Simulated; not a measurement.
# Ga4La2, r2SCAN: a self-consistent calculation at fixed positions

Program: an electronic-structure code (development build), plane waves with its own PAW datasets. The cell is strained, with displaced atoms. It was generated, and needn't be a real material.

## Input

Lengths are in Å, energies in eV and positions fractional. Keys for the starting density, mixing and convergence are left out.

```yaml
crystal:
  lattice:
    - [6.711238, 3.847091, -0.035909]
    - [-2.239499, 3.851283, -0.004795]
    - [-0.015903, -0.014842, 4.571248]
  atoms:
    - { symbol: Ga, position: [0.16947, 0.486932, 0.528371] }
    - { symbol: Ga, position: [0.665274, 0.010426, 0.493022] }
    - { symbol: Ga, position: [0.347814, 0.985494, 0.482077] }
    - { symbol: Ga, position: [0.852678, 0.477839, 0.487621] }
    - { symbol: La, position: [0.0001, 0.98434, 0.026408] }
    - { symbol: La, position: [0.485058, 0.484204, 0.988116] }
kpoints:
  mp_grid: { grid: [3, 4, 4], shift: [0.0, 0.5, 0.5] }
magnetization:
  spin_polarized: false
scf:
  occupations: { method: fermi_dirac }
  lower_state_search: "off"
hamiltonian:
  pseudopotentials: { kind: paw }
  xc: r2scan
basis:
  ecutwfc: 500
```

## Result

- Free energy: -27694.9468 eV per cell, -4615.8245 eV per atom (its zero depends on the PAW datasets)
- Energy extrapolated to zero smearing: -27694.9046 eV per cell
- Valence electrons: 74
- k-points at the start of the run: 24
- Spin: not polarised

Electrons near each atom are the smooth valence density's integral over a sphere (radii in Å: Ga 1.40, La 1.40). The spheres may overlap, only waves up to 11 Å⁻¹ are summed, and the values aren't ionic charges.

| Atom | Electrons |
|---|---|
| Ga 1 | 12.11 |
| Ga 2 | 12.05 |
| Ga 3 | 12.10 |
| Ga 4 | 12.06 |
| La 5 | 8.06 |
| La 6 | 8.06 |

Long-wave Fourier components of the smooth valence density, as its integral over the cell times exp(-iG·r), in electrons:

| h k l | d, Å | Re | Im |
|---|---|---|---|
| 1 0 0 | 7.735 | 0.06 | -1.25 |
| 0 0 1 | 4.571 | -30.0 | -1.24 |
| 0 1 0 | 4.455 | 0.08 | -2.13 |
| 1 0 -1 | 3.951 | -1.75 | -0.30 |
| 1 0 1 | 3.919 | 1.74 | -0.48 |
| 1 -1 0 | 3.871 | -12.9 | 2.20 |
| 2 0 0 | 3.868 | -5.70 | 2.93 |
| 1 1 0 | 3.850 | -9.49 | 1.46 |
| 0 1 -1 | 3.194 | -0.43 | 5.28 |
| 0 1 1 | 3.187 | -0.01 | -1.65 |
| 2 0 -1 | 2.966 | 19.5 | -0.51 |
| 1 -1 -1 | 2.958 | 30.9 | -3.13 |
| 1 1 -1 | 2.954 | 27.8 | 1.49 |
| 1 -1 1 | 2.950 | 25.9 | -2.36 |

This state isn't known to be the ground state.
